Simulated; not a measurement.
# BYbRh3, PBE: a self-consistent calculation at fixed positions

Program: an electronic-structure code (development build), plane waves with its own PAW datasets. The cell is strained, with displaced atoms. It was generated, and needn't be a real material.

## Input

Lengths are in Å, energies in eV and positions fractional. Keys for the starting density, mixing and convergence are left out.

```yaml
crystal:
  lattice:
    - [4.137117, 0.057332, -0.192714]
    - [0.057332, 4.299642, -0.070709]
    - [-0.192714, -0.070709, 4.353901]
  atoms:
    - { symbol: B, position: [0.490414, 0.509198, 0.487302] }
    - { symbol: Yb, position: [0.018959, 0.987259, 0.004985] }
    - { symbol: Rh, position: [0.016993, 0.4961, 0.504764] }
    - { symbol: Rh, position: [0.50575, 0.049095, 0.475426] }
    - { symbol: Rh, position: [0.504287, 0.49535, 0.992472] }
kpoints:
  mp_grid: { grid: [5, 4, 4], shift: [0.0, 0.5, 0.0] }
magnetization:
  spin_polarized: true
scf:
  occupations: { method: fermi_dirac }
hamiltonian:
  pseudopotentials: { kind: paw }
  xc: pbe
basis:
  ecutwfc: 420
```

## Result

- Free energy: -33162.0199 eV per cell, -6632.4040 eV per atom (its zero depends on the PAW datasets)
- Energy extrapolated to zero smearing: -33161.8601 eV per cell
- Valence electrons: 78
- k-points at the start of the run: 40
- Spin: collinear
- Total spin moment of the cell: about -0.6 μB

Electrons near each atom are the smooth valence density's integral over a sphere (radii in Å: B 1.15, Yb 1.40, Rh 1.40). The spheres may overlap, only waves up to 11 Å⁻¹ are summed, and the values aren't ionic charges. The spin moments are the program's own, from other spheres that don't overlap.

| Atom | Electrons | Spin moment, μB |
|---|---|---|
| B 1 | 3.37 | 0.00 |
| Yb 2 | 22.09 | -0.46 |
| Rh 3 | 16.44 | -0.04 |
| Rh 4 | 16.40 | -0.04 |
| Rh 5 | 16.31 | -0.05 |

Long-wave Fourier components of the smooth valence density, as the integral over the cell of the density times exp(-iG·r), in electrons:

| h k l | d, Å | Re | Im |
|---|---|---|---|
| 0 0 1 | 4.339 | 4.15 | -1.82 |
| 0 1 0 | 4.297 | 3.32 | -3.15 |
| 1 0 0 | 4.124 | 3.84 | -3.00 |
| 1 0 -1 | 3.133 | 6.94 | -1.91 |
| 0 1 -1 | 3.101 | 8.14 | 7.41 |
| 1 1 0 | 3.013 | 7.69 | 3.96 |
| 0 1 1 | 3.007 | 7.14 | 1.63 |
| 1 -1 0 | 2.939 | 7.09 | -5.11 |
| 1 0 1 | 2.863 | 6.68 | 0.22 |
| 1 1 -1 | 2.583 | 40.4 | -5.43 |
| 1 -1 -1 | 2.483 | 39.7 | -3.18 |
| 1 -1 1 | 2.386 | 37.2 | -1.26 |
| 1 1 1 | 2.379 | 38.1 | -3.23 |
| 0 0 2 | 2.169 | 35.5 | 1.85 |

This state isn't known to be the ground state.
